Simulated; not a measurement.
# Ba4Si4N8, a composed functional: a self-consistent calculation at fixed positions

Program: an electronic-structure code (development build), plane waves with its own PAW datasets. The cell is strained, with displaced atoms. It was generated, and needn't be a real material.

## Input

Lengths are in Å, energies in eV and positions fractional. Keys for the starting density, mixing and convergence are left out.

```yaml
crystal:
  lattice:
    - [5.730937, -0.002011, 0.005317]
    - [2.867507, -5.863826, -0.030018]
    - [-0.007196, -0.043635, -7.724263]
  atoms:
    - { symbol: Ba, position: [0.331922, 0.333059, 0.934396] }
    - { symbol: Ba, position: [0.168643, 0.669736, 0.434956] }
    - { symbol: Ba, position: [0.670726, 0.6622, 0.065219] }
    - { symbol: Ba, position: [0.829946, 0.332206, 0.568639] }
    - { symbol: Si, position: [0.047272, 0.903917, 0.857569] }
    - { symbol: Si, position: [0.457257, 0.085856, 0.351373] }
    - { symbol: Si, position: [0.952998, 0.094364, 0.134012] }
    - { symbol: Si, position: [0.54871, 0.900903, 0.645084] }
    - { symbol: "N", position: [0.392506, 0.214016, 0.58148] }
    - { symbol: "N", position: [0.097972, 0.802393, 0.079801] }
    - { symbol: "N", position: [0.590385, 0.799636, 0.421038] }
    - { symbol: "N", position: [0.909509, 0.191214, 0.923068] }
    - { symbol: "N", position: [0.345248, 0.809586, 0.745547] }
    - { symbol: "N", position: [0.158135, 0.19427, 0.246977] }
    - { symbol: "N", position: [0.655727, 0.189527, 0.245446] }
    - { symbol: "N", position: [0.849875, 0.796924, 0.752308] }
kpoints:
  mp_grid: { grid: [4, 3, 3], shift: [0.5, 0.0, 0.5] }
magnetization:
  spin_polarized: false
scf:
  occupations: { method: fermi_dirac, width: 0.0722 }
  lower_state_search: "off"
hamiltonian:
  pseudopotentials: { kind: paw }
  xc: { exchange: r2scan, correlation: pbe }
basis:
  ecutwfc: 500
```

## Result

- Free energy: -29512.8866 eV per cell, -1844.5554 eV per atom (its zero depends on the PAW datasets)
- Energy extrapolated to zero smearing: -29512.8866 eV per cell
- Valence electrons: 96
- k-points at the start of the run: 18
- Spin: not polarised

Electrons near each atom are the smooth valence density's integral over a sphere (radii in Å: Ba 1.40, Si 1.40, N 1.02). The spheres may overlap, only waves up to 11 Å⁻¹ are summed, and the values aren't ionic charges.

| Atom | Electrons |
|---|---|
| Ba 1 | 7.38 |
| Ba 2 | 7.37 |
| Ba 3 | 7.37 |
| Ba 4 | 7.37 |
| Si 5 | 5.39 |
| Si 6 | 5.28 |
| Si 7 | 5.57 |
| Si 8 | 5.25 |
| N 9 | 4.96 |
| N 10 | 5.11 |
| N 11 | 5.10 |
| N 12 | 5.18 |
| N 13 | 5.14 |
| N 14 | 5.09 |
| N 15 | 5.10 |
| N 16 | 5.10 |

Long-wave Fourier components of the smooth valence density, as the integral over the cell of the density times exp(-iG·r), in electrons:

| h k l | d, Å | Re | Im |
|---|---|---|---|
| 0 0 1 | 7.724 | 0.53 | 0.23 |
| 0 1 0 | 5.862 | 6.83 | 0.15 |
| 1 1 0 | 5.150 | 0.21 | -0.22 |
| 1 0 0 | 5.147 | 0.22 | -0.60 |
| 0 1 1 | 4.695 | -3.39 | -0.95 |
| 0 1 -1 | 4.645 | 4.48 | -0.01 |
| 1 0 -1 | 4.296 | 7.47 | 0.09 |
| 1 1 1 | 4.292 | 6.40 | 0.16 |
| 1 1 -1 | 4.279 | 6.28 | 0.26 |
| 1 0 1 | 4.270 | 7.63 | 0.73 |
| 0 0 2 | 3.862 | 4.31 | -0.87 |
| 0 1 2 | 3.242 | -9.48 | 0.30 |
| 1 2 0 | 3.230 | 1.13 | -0.21 |
| 1 -1 0 | 3.228 | 0.60 | -0.18 |

This state isn't known to be the ground state.
